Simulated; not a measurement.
# Li4Zn2Sn2Se8, a composed functional: a self-consistent calculation at fixed positions

Program: an electronic-structure code (development build), plane waves with its own PAW datasets. The cell is a slab in vacuum. It was generated, and needn't be a real material.

## Input

Lengths are in Å, energies in eV and positions fractional. Keys for the starting density, mixing and convergence are left out.

```yaml
crystal:
  lattice:
    - [6.838713, 0.0, 0.0]
    - [-0.048963, 8.131084, 0.0]
    - [0.0, 0.0, 21.5582197]
  atoms:
    - { symbol: Li, position: [0.139468, 0.362611, 0.4062185] }
    - { symbol: Li, position: [0.817251, 0.818112, 0.56351644] }
    - { symbol: Li, position: [0.652789, 0.107568, 0.40213429] }
    - { symbol: Li, position: [0.274457, 0.583883, 0.55468417] }
    - { symbol: Zn, position: [0.656307, 0.622683, 0.39946093] }
    - { symbol: Zn, position: [0.303029, 0.084524, 0.55895796] }
    - { symbol: Sn, position: [0.784879, 0.364306, 0.5433781] }
    - { symbol: Sn, position: [0.186602, 0.882546, 0.39428117] }
    - { symbol: Se, position: [0.796388, 0.346525, 0.44098217] }
    - { symbol: Se, position: [0.157864, 0.835987, 0.589531] }
    - { symbol: Se, position: [0.299439, 0.593755, 0.42971135] }
    - { symbol: Se, position: [0.604248, 0.079912, 0.58729532] }
    - { symbol: Se, position: [0.820715, 0.826485, 0.43618489] }
    - { symbol: Se, position: [0.15297, 0.36282, 0.58812614] }
    - { symbol: Se, position: [0.622574, 0.587126, 0.60571883] }
    - { symbol: Se, position: [0.325724, 0.089915, 0.43458779] }
kpoints:
  mp_grid: { grid: [3, 3, 1], shift: [0.0, 0.5, 0.0] }
magnetization:
  spin_polarized: false
scf:
  occupations: { method: cold, width: 0.1546 }
  lower_state_search: "off"
hamiltonian:
  pseudopotentials: { kind: paw }
  xc:
    exchange: { pbe: { weight: 1.0, kappa: 1.184, mu: 0.2052 } }
    correlation: pbe
efield:
  axis: 3
  dipole_correction: true
basis:
  ecutwfc: 420
```

## Result

- Free energy: -63210.6207 eV per cell, -3950.6638 eV per atom (its zero depends on the PAW datasets)
- Energy extrapolated to zero smearing: -63210.6250 eV per cell
- Valence electrons: 192
- k-points at the start of the run: 5
- Spin: not polarised

Electrons near each atom are the smooth valence density's integral over a sphere (radii in Å: Li 1.40, Zn 1.40, Sn 1.40, Se 1.40). The spheres may overlap, only waves up to 11 Å⁻¹ are summed, and the values aren't ionic charges.

| Atom | Electrons |
|---|---|
| Li 1 | 2.87 |
| Li 2 | 2.80 |
| Li 3 | 2.84 |
| Li 4 | 3.28 |
| Zn 5 | 11.34 |
| Zn 6 | 11.55 |
| Sn 7 | 12.42 |
| Sn 8 | 12.56 |
| Se 9 | 15.38 |
| Se 10 | 14.99 |
| Se 11 | 15.07 |
| Se 12 | 15.08 |
| Se 13 | 15.16 |
| Se 14 | 14.99 |
| Se 15 | 14.93 |
| Se 16 | 15.43 |

Long-wave Fourier components of the smooth valence density, as the integral over the cell of the density times exp(-iG·r), in electrons:

| h k l | d, Å | Re | Im |
|---|---|---|---|
| 0 0 1 | 21.558 | -166 | 1.30 |
| 0 0 2 | 10.779 | 99.6 | -1.23 |
| 0 1 0 | 8.131 | -1.29 | 4.77 |
| 0 1 1 | 7.608 | 11.1 | -3.00 |
| 0 1 -1 | 7.608 | -9.31 | 0.49 |
| 0 0 3 | 7.186 | -16.1 | -0.99 |
| 1 0 0 | 6.839 | -7.80 | -5.78 |
| 1 0 1 | 6.519 | 5.92 | 1.30 |
| 1 0 -1 | 6.519 | 5.91 | 7.14 |
| 0 1 2 | 6.491 | -17.1 | -5.88 |
| 0 1 -2 | 6.491 | 17.1 | -8.56 |
| 1 0 2 | 5.774 | -2.65 | 3.93 |
| 1 0 -2 | 5.774 | 0.37 | -4.24 |
| 0 0 4 | 5.390 | -56.4 | 5.05 |

This state isn't known to be the ground state.
